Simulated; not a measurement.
# Ga2Eu, BLYP +U: a self-consistent calculation at fixed positions

Program: an electronic-structure code (development build), plane waves with its own PAW datasets. The cell is a known structure type with other elements put in, at an estimated volume. It was generated, and needn't be a real material.

## Input

Lengths are in Å, energies in eV and positions fractional. Keys for the starting density, mixing and convergence are left out.

```yaml
crystal:
  lattice:
    - [4.34128, 0.0, 0.0]
    - [-2.17064, 3.759659, 0.0]
    - [0.0, 0.0, 4.437753]
  atoms:
    - { symbol: Ga, position: [0.3333, 0.6667, 0.5] }
    - { symbol: Ga, position: [0.6666, 0.3333, 0.5] }
    - { symbol: Eu, position: [0.0, 0.0, 0.0] }
kpoints:
  mp_grid: { grid: [5, 5, 4], shift: [0.0, 0.0, 0.0] }
magnetization:
  spin_polarized: false
scf:
  occupations: { method: fermi_dirac }
hamiltonian:
  pseudopotentials: { kind: paw }
  xc: blyp
  hubbard:
    projectors: all-electron-ortho-atomic
    sites: [{ species: Eu, l: f, u: 7.01, j: 0.83 }]
basis:
  ecutwfc: 420
```

## Result

- Free energy: -16368.3724 eV per cell, -5456.1241 eV per atom (its zero depends on the PAW datasets)
- Energy extrapolated to zero smearing: -16368.3494 eV per cell
- Valence electrons: 43
- k-points at the start of the run: 51 (the crystal's symmetry wasn't imposed)
- Spin: not polarised

Electrons near each atom are the smooth valence density's integral over a sphere (radii in Å: Ga 1.40, Eu 1.40). The spheres may overlap, only waves up to 11 Å⁻¹ are summed, and the values aren't ionic charges.

| Atom | Electrons |
|---|---|
| Ga 1 | 12.17 |
| Ga 2 | 12.17 |
| Eu 3 | 14.51 |

Eigenvalues of the Hubbard occupation matrices (for one spin):

- Eu 3 4f: 0.01 0.01 0.01 0.01 1.00 1.00 1.00

Long-wave Fourier components of the smooth valence density, as its integral over the cell times exp(-iG·r), in electrons:

| h k l | d, Å | Re | Im |
|---|---|---|---|
| 0 0 1 | 4.438 | -9.13 | 0.00 |
| 0 1 0 | 3.760 | 1.05 | 0.00 |
| 1 0 0 | 3.760 | 1.05 | 0.00 |
| 1 -1 0 | 3.760 | 1.05 | 0.00 |
| 0 1 1 | 2.869 | 17.9 | 0.00 |
| 0 1 -1 | 2.869 | 17.9 | 0.00 |
| 1 0 1 | 2.869 | 17.9 | 0.00 |
| 1 0 -1 | 2.869 | 17.9 | 0.00 |
| 1 -1 1 | 2.869 | 17.9 | 0.00 |
| 1 -1 -1 | 2.869 | 17.9 | 0.00 |
| 0 0 2 | 2.219 | 21.7 | 0.00 |
| 1 1 0 | 2.171 | 21.2 | 0.00 |
| 1 -2 0 | 2.171 | 21.2 | 0.00 |
| 2 -1 0 | 2.171 | 21.2 | 0.01 |

This state isn't known to be the ground state.
